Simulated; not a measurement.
# Gd4Cs4Cd4Se12, a composed functional: a self-consistent calculation at fixed positions

Program: an electronic-structure code (development build), plane waves with its own PAW datasets. The cell is a crystal's, with a point defect. It was generated, and needn't be a real material.

## Input

Lengths are in Å, energies in eV and positions fractional. Keys for the starting density, mixing and convergence are left out.

```yaml
crystal:
  lattice:
    - [8.526568, -0.012536, 0.094056]
    - [2.14324, -8.167032, 0.189247]
    - [4.140671, 0.227271, -11.292392]
  atoms:
    - { symbol: Gd, position: [0.978817, 0.029453, 0.024471] }
    - { symbol: Gd, position: [0.532084, 0.999859, 0.010344] }
    - { symbol: Gd, position: [0.230425, 0.01017, 0.511173] }
    - { symbol: Gd, position: [0.776367, 0.978167, 0.501232] }
    - { symbol: Cs, position: [0.482997, 0.518513, 0.760195] }
    - { symbol: Cs, position: [0.955459, 0.51855, 0.7581] }
    - { symbol: Cs, position: [0.023755, 0.491611, 0.234677] }
    - { symbol: Cs, position: [0.515911, 0.486148, 0.24936] }
    - { symbol: Cd, position: [0.339014, 0.099142, 0.778849] }
    - { symbol: Cd, position: [0.86118, 0.071361, 0.73272] }
    - { symbol: Cd, position: [0.172837, 0.90872, 0.237421] }
    - { symbol: Se, position: [0.645774, 0.907703, 0.241289] }
    - { symbol: Se, position: [0.17126, 0.232439, 0.968489] }
    - { symbol: Se, position: [0.711879, 0.246165, 0.946702] }
    - { symbol: Se, position: [0.072885, 0.801678, 0.46901] }
    - { symbol: Se, position: [0.579686, 0.75355, 0.47398] }
    - { symbol: Se, position: [0.263977, 0.795641, 0.03974] }
    - { symbol: Cd, position: [0.812208, 0.721558, 0.034933] }
    - { symbol: Se, position: [0.414224, 0.215419, 0.553973] }
    - { symbol: Se, position: [0.945386, 0.227763, 0.562333] }
    - { symbol: Se, position: [0.149831, 0.872066, 0.760281] }
    - { symbol: Se, position: [0.647022, 0.892127, 0.751398] }
    - { symbol: Se, position: [0.346377, 0.117379, 0.264468] }
    - { symbol: Se, position: [0.847948, 0.10071, 0.274682] }
kpoints:
  mp_grid: { grid: [3, 3, 2], shift: [0.5, 0.0, 0.0] }
magnetization:
  spin_polarized: false
scf:
  occupations: { method: fermi_dirac }
  lower_state_search: "off"
hamiltonian:
  pseudopotentials: { kind: paw }
  xc: { exchange: { pbe: 0.87, b88: 0.13 }, correlation: pbesol }
total_charge: 2
basis:
  ecutwfc: 420
```

## Result

- Free energy: -158929.9746 eV per cell, -6622.0823 eV per atom (its zero depends on the PAW datasets)
- Energy extrapolated to zero smearing: -158928.2982 eV per cell
- Valence electrons: 378
- k-points at the start of the run: 10
- Spin: not polarised

Electrons near each atom are the smooth valence density's integral over a sphere (radii in Å: Gd 1.40, Cs 1.40, Cd 1.40, Se 1.40). The spheres may overlap, only waves up to 11 Å⁻¹ are summed, and the values aren't ionic charges.

| Atom | Electrons |
|---|---|
| Gd 1 | 15.88 |
| Gd 2 | 15.77 |
| Gd 3 | 15.94 |
| Gd 4 | 15.88 |
| Cs 5 | 6.66 |
| Cs 6 | 6.67 |
| Cs 7 | 6.67 |
| Cs 8 | 6.67 |
| Cd 9 | 18.77 |
| Cd 10 | 18.89 |
| Cd 11 | 18.82 |
| Se 12 | 14.79 |
| Se 13 | 15.14 |
| Se 14 | 15.01 |
| Se 15 | 15.16 |
| Se 16 | 14.81 |
| Se 17 | 15.08 |
| Cd 18 | 18.71 |
| Se 19 | 14.92 |
| Se 20 | 15.17 |
| Se 21 | 14.94 |
| Se 22 | 15.03 |
| Se 23 | 14.96 |
| Se 24 | 14.98 |

Long-wave Fourier components of the smooth valence density, as its integral over the cell times exp(-iG·r), in electrons:

| h k l | d, Å | Re | Im |
|---|---|---|---|
| 0 0 1 | 11.330 | 6.82 | 7.20 |
| 0 1 0 | 8.159 | 155 | 1.98 |
| 1 0 0 | 7.774 | 17.1 | 1.28 |
| 1 0 1 | 7.721 | -3.78 | 4.57 |
| 0 1 -1 | 6.753 | -33.5 | -0.43 |
| 1 1 0 | 6.516 | 1.51 | -9.59 |
| 0 1 1 | 6.496 | 17.3 | 2.27 |
| 1 1 1 | 6.367 | -9.17 | -3.98 |
| 0 0 2 | 5.665 | 13.9 | -10.4 |
| 1 0 -1 | 5.599 | 5.69 | 2.95 |
| 1 0 2 | 5.540 | 12.1 | -1.48 |
| 1 1 -1 | 5.129 | -6.66 | -1.01 |
| 1 -1 1 | 5.068 | -18.6 | -5.90 |
| 1 -1 0 | 5.026 | 15.5 | -8.11 |

This state isn't known to be the ground state.
